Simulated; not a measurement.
# F6PdMn, a composed functional: a self-consistent calculation at fixed positions

Program: an electronic-structure code (development build), plane waves with its own PAW datasets. The cell is a known structure type with other elements put in, then strained and with its atoms displaced. It was generated, and needn't be a real material.

## Input

Lengths are in Å, energies in eV and positions fractional. Keys for the starting density, mixing and convergence are left out.

```yaml
crystal:
  lattice:
    - [4.887309, 0.060099, -0.025086]
    - [-2.391607, 4.332905, -0.103572]
    - [-0.058076, -3.03358, 4.600006]
  atoms:
    - { symbol: F, position: [0.221101, 0.854993, 0.756826] }
    - { symbol: F, position: [0.887138, 0.109985, 0.741942] }
    - { symbol: F, position: [0.628544, 0.451186, 0.764318] }
    - { symbol: F, position: [0.77047, 0.166217, 0.258854] }
    - { symbol: F, position: [0.075962, 0.810128, 0.229945] }
    - { symbol: F, position: [0.38746, 0.532101, 0.272916] }
    - { symbol: Pd, position: [0.931939, 0.976812, 0.941582] }
    - { symbol: Mn, position: [0.499057, 0.997217, 0.494569] }
kpoints:
  mp_grid: { grid: [5, 5, 4], shift: [0.0, 0.0, 0.0] }
magnetization:
  spin_polarized: false
scf:
  occupations: { method: fermi_dirac }
  lower_state_search: "off"
hamiltonian:
  pseudopotentials: { kind: paw }
  xc: { exchange: rpbe, correlation: pbe }
basis:
  ecutwfc: 420
```

## Result

- Free energy: -15739.0450 eV per cell, -1967.3806 eV per atom (its zero depends on the PAW datasets)
- Energy extrapolated to zero smearing: -15738.9299 eV per cell
- Valence electrons: 75
- k-points at the start of the run: 51
- Spin: not polarised

Electrons near each atom are the smooth valence density's integral over a sphere (radii in Å: F 0.96, Pd 1.40, Mn 1.40). The spheres may overlap, only waves up to 11 Å⁻¹ are summed, and the values aren't ionic charges.

| Atom | Electrons |
|---|---|
| F 1 | 6.71 |
| F 2 | 7.05 |
| F 3 | 6.82 |
| F 4 | 6.72 |
| F 5 | 6.66 |
| F 6 | 6.73 |
| Pd 7 | 18.74 |
| Mn 8 | 15.60 |

Long-wave Fourier components of the smooth valence density, as its integral over the cell times exp(-iG·r), in electrons:

| h k l | d, Å | Re | Im |
|---|---|---|---|
| 0 0 1 | 4.518 | 1.19 | 4.64 |
| 0 1 -1 | 4.215 | -0.45 | -5.07 |
| 1 0 0 | 4.063 | 3.78 | 7.17 |
| 1 -1 0 | 4.008 | -0.75 | 2.28 |
| 1 0 -1 | 3.693 | 27.9 | 0.37 |
| 1 -1 1 | 3.611 | 27.3 | 6.78 |
| 0 1 0 | 3.578 | 25.7 | 2.80 |
| 0 1 -2 | 2.748 | 15.7 | -4.30 |
| 1 -1 -1 | 2.619 | 13.9 | -4.63 |
| 1 0 1 | 2.619 | 14.6 | 7.41 |
| 1 1 -1 | 2.523 | 6.85 | 0.49 |
| 1 -2 1 | 2.471 | 0.71 | 8.82 |
| 2 -1 0 | 2.443 | 5.50 | 5.10 |
| 1 0 -2 | 2.331 | -2.17 | -0.88 |

This state isn't known to be the ground state.
